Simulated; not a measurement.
# P2K6, PBE: a self-consistent calculation at fixed positions

Program: an electronic-structure code (development build), plane waves with its own PAW datasets. The cell is a known structure type with other elements put in, at an estimated volume. It was generated, and needn't be a real material.

## Input

Lengths are in Å, energies in eV and positions fractional. Keys for the starting density, mixing and convergence are left out.

```yaml
crystal:
  lattice:
    - [5.815022, 0.0, 0.0]
    - [-2.907511, 5.035961, 0.0]
    - [0.0, 0.0, 10.272038]
  atoms:
    - { symbol: P, position: [0.3333, 0.6667, 0.25] }
    - { symbol: P, position: [0.6666, 0.3333, 0.75] }
    - { symbol: K, position: [0.0, 0.0, 0.25] }
    - { symbol: K, position: [0.0, 0.0, 0.75] }
    - { symbol: K, position: [0.3333, 0.6667, 0.583] }
    - { symbol: K, position: [0.6666, 0.3333, 0.083] }
    - { symbol: K, position: [0.3333, 0.6667, 0.917] }
    - { symbol: K, position: [0.6667, 0.3334, 0.417] }
kpoints:
  mp_grid: { grid: [4, 4, 2], shift: [0.0, 0.0, 0.5] }
magnetization:
  spin_polarized: false
scf:
  occupations: { method: fermi_dirac, width: 0.06 }
  lower_state_search: "off"
hamiltonian:
  pseudopotentials: { kind: paw }
  xc: pbe
basis:
  ecutwfc: 420
```

## Result

- Free energy: -10739.8871 eV per cell, -1342.4859 eV per atom (its zero depends on the PAW datasets)
- Energy extrapolated to zero smearing: -10739.8865 eV per cell
- Valence electrons: 64
- k-points at the start of the run: 16
- Spin: not polarised

Electrons near each atom are the smooth valence density's integral over a sphere (radii in Å: P 1.39, K 1.40). The spheres may overlap, only waves up to 11 Å⁻¹ are summed, and the values aren't ionic charges.

| Atom | Electrons |
|---|---|
| P 1 | 4.16 |
| P 2 | 4.16 |
| K 3 | 7.85 |
| K 4 | 7.85 |
| K 5 | 7.83 |
| K 6 | 7.83 |
| K 7 | 7.83 |
| K 8 | 7.83 |

Long-wave Fourier components of the smooth valence density, as its integral over the cell times exp(-iG·r), in electrons:

| h k l | d, Å | Re | Im |
|---|---|---|---|
| 0 0 2 | 5.136 | -7.96 | 0.00 |
| 0 1 0 | 5.036 | -3.96 | 0.00 |
| 1 0 0 | 5.036 | -3.96 | 0.00 |
| 1 -1 0 | 5.036 | -3.97 | -0.01 |
| 0 1 1 | 4.522 | -5.33 | 0.00 |
| 0 1 -1 | 4.522 | 5.34 | 0.00 |
| 1 0 1 | 4.522 | 5.33 | 0.00 |
| 1 0 -1 | 4.522 | -5.34 | 0.00 |
| 1 -1 1 | 4.522 | -5.33 | 0.00 |
| 1 -1 -1 | 4.522 | 5.33 | 0.00 |
| 0 1 2 | 3.596 | -15.0 | 0.00 |
| 0 1 -2 | 3.596 | -15.0 | 0.00 |
| 1 0 2 | 3.596 | -15.0 | 0.00 |
| 1 0 -2 | 3.596 | -15.0 | 0.00 |

This state isn't known to be the ground state.
